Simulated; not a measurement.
# O2Co2, a composed functional +U: a self-consistent calculation at fixed positions

Program: an electronic-structure code (development build), plane waves with its own PAW datasets. The cell is strained, with displaced atoms. It was generated, and needn't be a real material.

## Input

Lengths are in Å, energies in eV and positions fractional. Keys for the starting density, mixing and convergence are left out.

```yaml
crystal:
  lattice:
    - [-2.077279, 4.152125, 2.080765]
    - [2.074165, 0.003641, 2.07037]
    - [2.076416, 2.074937, 0.001389]
  atoms:
    - { symbol: O, position: [0.253369, 0.733678, 0.510742] }
    - { symbol: O, position: [0.754598, 0.257717, 0.49376] }
    - { symbol: Co, position: [0.994888, 0.015355, 0.022065], spin: 3.0 }
    - { symbol: Co, position: [0.481994, 0.47376, 0.986477], spin: -3.0 }
kpoints:
  mp_grid: { grid: [4, 7, 7], shift: [0.5, 0.0, 0.0] }
magnetization:
  spin_polarized: true
scf:
  occupations: { method: fermi_dirac }
hamiltonian:
  pseudopotentials: { kind: paw }
  xc: { exchange: { slater: 0.24, rpbe: 0.76 }, correlation: vwn5 }
  hubbard:
    projectors: all-electron-ortho-atomic
    sites: [{ species: Co, l: d, u_eff: 3.84 }]
basis:
  ecutwfc: 420
```

## Result

- Free energy: -11412.8951 eV per cell, -2853.2238 eV per atom (its zero depends on the PAW datasets)
- Energy extrapolated to zero smearing: -11412.8951 eV per cell
- Valence electrons: 46
- k-points at the start of the run: 98
- Spin: collinear
- Total spin moment of the cell: about 0.0 μB

Electrons near each atom are the smooth valence density's integral over a sphere (radii in Å: O 0.95, Co 1.39). The spheres may overlap, only waves up to 11 Å⁻¹ are summed, and the values aren't ionic charges. The spin moments are the program's own, from other spheres that don't overlap.

| Atom | Electrons | Spin moment, μB |
|---|---|---|
| O 1 | 5.84 | -0.02 |
| O 2 | 5.80 | 0.02 |
| Co 3 | 16.83 | 2.45 |
| Co 4 | 16.86 | -2.43 |

Long-wave Fourier components of the smooth valence density, as its integral over the cell times exp(-iG·r), in electrons:

| h k l | d, Å | Re | Im |
|---|---|---|---|
| 1 0 0 | 4.798 | 0.13 | -1.18 |
| 0 1 1 | 2.503 | 0.22 | -5.42 |
| 1 0 1 | 2.500 | 0.53 | -3.43 |
| 0 1 0 | 2.496 | -0.48 | -2.95 |
| 2 0 0 | 2.399 | 14.2 | 3.59 |
| 1 1 1 | 2.397 | 13.5 | 1.79 |
| 0 0 1 | 2.394 | 14.3 | -0.48 |
| 1 -1 0 | 2.391 | 14.3 | 1.24 |
| 1 -1 -1 | 2.076 | 25.9 | 1.03 |
| 2 0 1 | 2.075 | 25.7 | 1.89 |
| 1 1 0 | 2.072 | 25.8 | 2.09 |
| 2 1 1 | 1.905 | 0.73 | -5.85 |
| 1 0 -1 | 1.904 | -0.47 | 1.33 |
| 2 -1 0 | 1.903 | 0.29 | 0.90 |

This state isn't known to be the ground state.
